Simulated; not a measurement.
# C4K2Cu2, PBE0: a self-consistent calculation at fixed positions

Program: an electronic-structure code (development build), plane waves with its own PAW datasets. The cell is strained, with displaced atoms. It was generated, and needn't be a real material.

## Input

Lengths are in Å, energies in eV and positions fractional. Keys for the starting density, mixing and convergence are left out.

```yaml
crystal:
  lattice:
    - [4.788575, 0.004017, -0.015024]
    - [0.004017, 4.752257, -0.041739]
    - [-0.02328, -0.064676, 7.233887]
  atoms:
    - { symbol: C, position: [0.12435, 0.499787, 0.503423] }
    - { symbol: C, position: [0.498566, 0.127805, 0.999314] }
    - { symbol: C, position: [0.877339, 0.502305, 0.499494] }
    - { symbol: C, position: [0.501176, 0.876969, 0.999919] }
    - { symbol: K, position: [0.993671, 0.005902, 0.24965] }
    - { symbol: K, position: [0.993663, 0.003941, 0.749273] }
    - { symbol: Cu, position: [0.500198, 0.505099, 0.001706] }
    - { symbol: Cu, position: [0.499961, 0.494414, 0.499369] }
kpoints:
  mp_grid: { grid: [2, 2, 2], shift: [0, 0, 0] }
magnetization:
  spin_polarized: false
scf:
  occupations: { method: gaussian, width: 0.0563 }
hamiltonian:
  pseudopotentials: { kind: paw }
  xc: pbe0
basis:
  ecutwfc: 420
```

## Result

The hybrid ran on the mesh above. Its free energy and density were then corrected to a 4×4×3 mesh, by adding the change that a PBE run showed between the two meshes.

- Free energy: -17327.8325 eV per cell, -2165.9791 eV per atom (its zero depends on the PAW datasets)
- Valence electrons: 72
- k-points at the start of the run: 8
- Spin: not polarised

Electrons near each atom are the smooth valence density's integral over a sphere (radii in Å: C 1.06, K 1.40, Cu 1.40). The spheres may overlap, only waves up to 11 Å⁻¹ are summed, and the values aren't ionic charges.

| Atom | Electrons |
|---|---|
| C 1 | 4.58 |
| C 2 | 4.56 |
| C 3 | 4.57 |
| C 4 | 4.59 |
| K 5 | 7.84 |
| K 6 | 7.85 |
| Cu 7 | 19.27 |
| Cu 8 | 19.18 |

Long-wave Fourier components of the smooth valence density, as its integral over the cell times exp(-iG·r), in electrons:

| h k l | d, Å | Re | Im |
|---|---|---|---|
| 0 0 1 | 7.233 | -0.02 | -0.17 |
| 1 0 0 | 4.788 | -22.2 | 0.53 |
| 0 1 0 | 4.752 | -22.2 | -0.50 |
| 1 0 -1 | 4.005 | -10.6 | -0.22 |
| 0 1 -1 | 4.004 | 10.5 | 0.79 |
| 1 0 1 | 3.981 | -10.4 | 0.30 |
| 0 1 1 | 3.939 | 10.3 | 1.17 |
| 0 0 2 | 3.616 | 31.0 | -0.37 |
| 1 1 0 | 3.376 | 34.1 | 0.22 |
| 1 -1 0 | 3.370 | 34.2 | 0.67 |
| 1 1 -1 | 3.079 | 0.14 | -0.75 |
| 1 -1 1 | 3.064 | 0.06 | 0.67 |
| 1 -1 -1 | 3.045 | 0.00 | 1.16 |
| 1 1 1 | 3.039 | -0.09 | -1.25 |

This state isn't known to be the ground state.
